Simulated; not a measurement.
# KZn4P3N6Li6, a composed functional: a self-consistent calculation at fixed positions

Program: an electronic-structure code (development build), plane waves with its own PAW datasets. The cell is a stack of two films. It was generated, and needn't be a real material.

## Input

Lengths are in Å, energies in eV and positions fractional. Keys for the starting density, mixing and convergence are left out.

```yaml
crystal:
  lattice:
    - [3.492945, 0.045251, -0.012653]
    - [-1.141578, -3.62191, 0.041923]
    - [-0.092497, -0.23833, 24.099503]
  atoms:
    - { symbol: K, position: [0.614619, 0.350721, 0.247535] }
    - { symbol: Zn, position: [0.887063, 0.044643, 0.482585] }
    - { symbol: Zn, position: [0.240642, 0.707777, 0.029339] }
    - { symbol: Zn, position: [0.968122, 0.033257, 0.114379] }
    - { symbol: Zn, position: [0.219749, 0.626913, 0.390613] }
    - { symbol: P, position: [0.006204, 0.014866, 0.367575] }
    - { symbol: P, position: [0.240139, 0.650481, 0.140037] }
    - { symbol: P, position: [0.279525, 0.660621, 0.534124] }
    - { symbol: "N", position: [0.226704, 0.572342, 0.623749] }
    - { symbol: "N", position: [0.761371, 0.610988, 0.692696] }
    - { symbol: "N", position: [0.240524, 0.525412, 0.76808] }
    - { symbol: "N", position: [0.74727, 0.550819, 0.833634] }
    - { symbol: "N", position: [0.276683, 0.517423, 0.910331] }
    - { symbol: "N", position: [0.749346, 0.441181, 0.981108] }
    - { symbol: Li, position: [0.291767, 0.096291, 0.579656] }
    - { symbol: Li, position: [0.814765, 0.021302, 0.645321] }
    - { symbol: Li, position: [0.230088, 0.044498, 0.715974] }
    - { symbol: Li, position: [0.741285, 0.016622, 0.786324] }
    - { symbol: Li, position: [0.309933, 0.026893, 0.854321] }
    - { symbol: Li, position: [0.756924, 0.026998, 0.933376] }
kpoints:
  mp_grid: { grid: [5, 5, 1], shift: [0.0, 0.5, 0.5] }
magnetization:
  spin_polarized: false
scf:
  occupations: { method: methfessel_paxton, width: 0.2184 }
  lower_state_search: "off"
hamiltonian:
  pseudopotentials: { kind: paw }
  xc:
    exchange: { pbe: { weight: 1.0, kappa: 1.113, mu: 0.2543 } }
    correlation: pbe
basis:
  ecutwfc: 420
```

## Result

- Free energy: -20737.5710 eV per cell, -1036.8786 eV per atom (its zero depends on the PAW datasets)
- Energy extrapolated to zero smearing: -20737.5619 eV per cell
- Valence electrons: 120
- k-points at the start of the run: 13
- Spin: not polarised

Electrons near each atom are the smooth valence density's integral over a sphere (radii in Å: K 1.40, Zn 1.40, P 1.39, N 1.02, Li 1.40). The spheres may overlap, only waves up to 11 Å⁻¹ are summed, and the values aren't ionic charges.

| Atom | Electrons |
|---|---|
| K 1 | 7.84 |
| Zn 2 | 11.11 |
| Zn 3 | 11.04 |
| Zn 4 | 11.61 |
| Zn 5 | 11.77 |
| P 6 | 4.90 |
| P 7 | 4.77 |
| P 8 | 4.52 |
| N 9 | 4.45 |
| N 10 | 4.38 |
| N 11 | 4.32 |
| N 12 | 4.34 |
| N 13 | 4.28 |
| N 14 | 4.41 |
| Li 15 | 3.48 |
| Li 16 | 3.25 |
| Li 17 | 2.98 |
| Li 18 | 3.03 |
| Li 19 | 2.85 |
| Li 20 | 2.99 |

Long-wave Fourier components of the smooth valence density, as its integral over the cell times exp(-iG·r), in electrons:

| h k l | d, Å | Re | Im |
|---|---|---|---|
| 0 0 1 | 24.095 | 1.84 | -0.36 |
| 0 0 2 | 12.048 | 13.4 | -1.34 |
| 0 0 3 | 8.032 | -0.58 | -16.8 |
| 0 0 4 | 6.024 | -3.82 | 1.12 |
| 0 0 5 | 4.819 | 1.36 | -2.65 |
| 0 0 6 | 4.016 | 0.38 | 0.36 |
| 0 1 0 | 3.606 | -3.93 | 12.3 |
| 0 1 1 | 3.577 | -8.53 | -3.21 |
| 0 1 -1 | 3.556 | -3.28 | 7.86 |
| 0 1 2 | 3.474 | 8.21 | -1.74 |
| 0 0 7 | 3.442 | -3.95 | 12.9 |
| 0 1 -2 | 3.436 | 8.94 | 18.9 |
| 1 0 0 | 3.318 | 15.6 | -10.6 |
| 0 1 3 | 3.315 | -2.75 | 2.52 |

This state isn't known to be the ground state.
